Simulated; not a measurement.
# Ba2O4Cl2Sb, PBE: a self-consistent calculation at fixed positions

Program: an electronic-structure code (development build), plane waves with its own PAW datasets. The cell is a crystal's, with a point defect. It was generated, and needn't be a real material.

## Input

Lengths are in Å, energies in eV and positions fractional. Keys for the starting density, mixing and convergence are left out.

```yaml
crystal:
  lattice:
    - [5.739517, 0.008992, -0.003811]
    - [2.859924, -6.271469, 0.004883]
    - [0.003593, 0.005852, -5.406919]
  atoms:
    - { symbol: Ba, position: [0.88037, 0.249857, 0.746532] }
    - { symbol: Ba, position: [0.123121, 0.743225, 0.246986] }
    - { symbol: O, position: [0.28515, 0.996105, 0.987187] }
    - { symbol: O, position: [0.711303, 0.999649, 0.50249] }
    - { symbol: O, position: [0.709237, 0.996086, 0.007168] }
    - { symbol: O, position: [0.285388, 0.988148, 0.493364] }
    - { symbol: Cl, position: [0.253728, 0.502097, 0.74678] }
    - { symbol: Cl, position: [0.755565, 0.498744, 0.242119] }
    - { symbol: Sb, position: [0.439961, 0.125994, 0.254253] }
kpoints:
  mp_grid: { grid: [4, 3, 4], shift: [0.5, 0.0, 0.0] }
magnetization:
  spin_polarized: false
scf:
  occupations: { method: fermi_dirac }
  lower_state_search: "off"
hamiltonian:
  pseudopotentials: { kind: paw }
  xc: pbe
basis:
  ecutwfc: 420
```

## Result

- Free energy: -22816.2450 eV per cell, -2535.1383 eV per atom (its zero depends on the PAW datasets)
- Energy extrapolated to zero smearing: -22816.1302 eV per cell
- Valence electrons: 73
- k-points at the start of the run: 24
- Spin: not polarised

Electrons near each atom are the smooth valence density's integral over a sphere (radii in Å: Ba 1.40, O 0.95, Cl 1.28, Sb 1.40). The spheres may overlap, only waves up to 11 Å⁻¹ are summed, and the values aren't ionic charges.

| Atom | Electrons |
|---|---|
| Ba 1 | 7.39 |
| Ba 2 | 7.40 |
| O 3 | 5.48 |
| O 4 | 5.55 |
| O 5 | 5.55 |
| O 6 | 5.53 |
| Cl 7 | 6.22 |
| Cl 8 | 6.22 |
| Sb 9 | 13.49 |

Long-wave Fourier components of the smooth valence density, as its integral over the cell times exp(-iG·r), in electrons:

| h k l | d, Å | Re | Im |
|---|---|---|---|
| 0 1 0 | 6.276 | 19.4 | -8.26 |
| 0 0 1 | 5.407 | -0.20 | -12.0 |
| 1 0 0 | 5.226 | -6.63 | -4.52 |
| 1 1 0 | 5.213 | -6.71 | 4.63 |
| 0 1 -1 | 4.101 | -3.43 | 7.49 |
| 0 1 1 | 4.092 | 2.66 | -6.93 |
| 1 0 1 | 3.762 | -0.76 | 9.46 |
| 1 0 -1 | 3.754 | 1.17 | -8.91 |
| 1 1 1 | 3.754 | 2.23 | 9.34 |
| 1 1 -1 | 3.752 | -2.60 | -9.90 |
| 1 -1 0 | 3.386 | -14.6 | -8.41 |
| 1 2 0 | 3.376 | -13.6 | 8.38 |
| 0 2 0 | 3.138 | 18.2 | -8.32 |
| 1 -1 1 | 2.873 | -18.3 | 3.44 |

This state isn't known to be the ground state.
